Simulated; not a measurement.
# Fe4B4Tm2, PBE: a self-consistent calculation at fixed positions

Program: an electronic-structure code (development build), plane waves with its own PAW datasets. The cell is strained, with displaced atoms. It was generated, and needn't be a real material.

## Input

Lengths are in Å, energies in eV and positions fractional. Keys for the starting density, mixing and convergence are left out.

```yaml
crystal:
  lattice:
    - [0.001518, 6.776289, -0.002368]
    - [3.387797, 0.000759, -0.000736]
    - [1.695259, 1.696029, -4.512981]
  atoms:
    - { symbol: Fe, position: [0.383111, 0.24202, 0.500196] }
    - { symbol: Fe, position: [0.890717, 0.255282, 0.48736] }
    - { symbol: Fe, position: [0.12869, 0.720776, 0.497506] }
    - { symbol: Fe, position: [0.635355, 0.768471, 0.506939] }
    - { symbol: B, position: [0.198579, 0.381012, 0.24426] }
    - { symbol: B, position: [0.684671, 0.348502, 0.258896] }
    - { symbol: B, position: [0.307724, 0.661517, 0.756824] }
    - { symbol: B, position: [0.819011, 0.642162, 0.736751] }
    - { symbol: Tm, position: [0.005904, 0.955485, 0.007509] }
    - { symbol: Tm, position: [0.501717, 0.012682, 0.99945] }
kpoints:
  mp_grid: { grid: [3, 6, 4], shift: [0.5, 0.0, 0.0] }
magnetization:
  spin_polarized: false
scf:
  occupations: { method: fermi_dirac }
  lower_state_search: "off"
hamiltonian:
  pseudopotentials: { kind: paw }
  xc: pbe
basis:
  ecutwfc: 420
```

## Result

- Free energy: -44370.3889 eV per cell, -4437.0389 eV per atom (its zero depends on the PAW datasets)
- Energy extrapolated to zero smearing: -44369.9557 eV per cell
- Valence electrons: 122
- k-points at the start of the run: 38
- Spin: not polarised

Electrons near each atom are the smooth valence density's integral over a sphere (radii in Å: Fe 1.40, B 1.15, Tm 1.40). The spheres may overlap, only waves up to 11 Å⁻¹ are summed, and the values aren't ionic charges.

| Atom | Electrons |
|---|---|
| Fe 1 | 16.83 |
| Fe 2 | 16.87 |
| Fe 3 | 16.85 |
| Fe 4 | 16.84 |
| B 5 | 3.20 |
| B 6 | 3.19 |
| B 7 | 3.16 |
| B 8 | 3.20 |
| Tm 9 | 21.25 |
| Tm 10 | 21.21 |

Long-wave Fourier components of the smooth valence density, as its integral over the cell times exp(-iG·r), in electrons:

| h k l | d, Å | Re | Im |
|---|---|---|---|
| 1 0 0 | 6.342 | 0.86 | -0.82 |
| 0 0 1 | 4.512 | -16.8 | -1.53 |
| 1 0 1 | 4.500 | -0.83 | -2.84 |
| 1 0 -1 | 3.185 | -0.82 | 1.17 |
| 2 0 1 | 3.173 | 28.1 | -2.21 |
| 0 1 1 | 3.172 | 26.7 | 3.14 |
| 2 0 0 | 3.171 | 29.6 | -1.61 |
| 0 1 0 | 3.171 | 27.5 | 3.18 |
| 1 1 1 | 2.989 | 3.90 | 1.47 |
| 1 -1 0 | 2.988 | -3.40 | -4.10 |
| 1 -1 -1 | 2.706 | 1.14 | -7.48 |
| 1 1 0 | 2.706 | -3.88 | 6.87 |
| 1 0 2 | 2.410 | 0.37 | 0.02 |
| 2 1 1 | 2.396 | -8.29 | 3.85 |

This state isn't known to be the ground state.
